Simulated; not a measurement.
# Sr2MoFeS6, RPBE: a self-consistent calculation at fixed positions

Program: an electronic-structure code (development build), plane waves with its own PAW datasets. The cell is a known structure type with other elements put in, at an estimated volume. It was generated, and needn't be a real material.

## Input

Lengths are in Å, energies in eV and positions fractional. Keys for the starting density, mixing and convergence are left out.

```yaml
crystal:
  lattice:
    - [0.0, 6.478641, 0.0]
    - [6.478641, 0.0, 0.0]
    - [3.239321, 3.239321, -4.596454]
  atoms:
    - { symbol: Sr, position: [0.75, 0.25, 0.5] }
    - { symbol: Sr, position: [0.25, 0.75, 0.5] }
    - { symbol: Mo, position: [0.5, 0.5, 0.0] }
    - { symbol: Fe, position: [0.0, 0.0, 0.0] }
    - { symbol: S, position: [0.235, 0.235, 0.53] }
    - { symbol: S, position: [0.765, 0.765, 0.47] }
    - { symbol: S, position: [0.248, 0.248, 0.0] }
    - { symbol: S, position: [0.248, 0.752, 0.0] }
    - { symbol: S, position: [0.752, 0.752, 0.0] }
    - { symbol: S, position: [0.752, 0.248, 0.0] }
kpoints:
  mp_grid: { grid: [4, 4, 4], shift: [0.0, 0.0, 0.0] }
magnetization:
  spin_polarized: false
scf:
  occupations: { method: methfessel_paxton, width: 0.0162 }
  lower_state_search: "off"
hamiltonian:
  pseudopotentials: { kind: paw }
  xc: rpbe
basis:
  ecutwfc: 420
```

## Result

- Free energy: -21990.8757 eV per cell, -2199.0876 eV per atom (its zero depends on the PAW datasets)
- Energy extrapolated to zero smearing: -21990.8756 eV per cell
- Valence electrons: 86
- k-points at the start of the run: 13
- Spin: not polarised

Electrons near each atom are the smooth valence density's integral over a sphere (radii in Å: Sr 1.40, Mo 1.40, Fe 1.40, S 1.32). The spheres may overlap, only waves up to 11 Å⁻¹ are summed, and the values aren't ionic charges.

| Atom | Electrons |
|---|---|
| Sr 1 | 7.97 |
| Sr 2 | 7.97 |
| Mo 3 | 12.88 |
| Fe 4 | 16.42 |
| S 5 | 5.52 |
| S 6 | 5.52 |
| S 7 | 5.52 |
| S 8 | 5.52 |
| S 9 | 5.52 |
| S 10 | 5.52 |

Long-wave Fourier components of the smooth valence density, as its integral over the cell times exp(-iG·r), in electrons:

| h k l | d, Å | Re | Im |
|---|---|---|---|
| 0 1 1 | 5.296 | 4.01 | 0.00 |
| 1 0 1 | 5.296 | 4.01 | 0.00 |
| 0 1 0 | 5.296 | 4.01 | 0.00 |
| 1 0 0 | 5.296 | 4.01 | 0.00 |
| 0 0 1 | 4.596 | 19.3 | 0.00 |
| 1 -1 0 | 4.581 | 19.2 | 0.00 |
| 1 1 1 | 4.581 | 19.2 | 0.00 |
| 1 1 2 | 3.245 | 24.1 | 0.00 |
| 1 -1 1 | 3.245 | 24.1 | 0.00 |
| 1 -1 -1 | 3.245 | 24.1 | 0.00 |
| 1 1 0 | 3.245 | 24.1 | 0.00 |
| 0 2 1 | 3.239 | 24.0 | 0.00 |
| 2 0 1 | 3.239 | 24.0 | 0.00 |
| 0 1 2 | 2.770 | 2.74 | 0.00 |

This state isn't known to be the ground state.
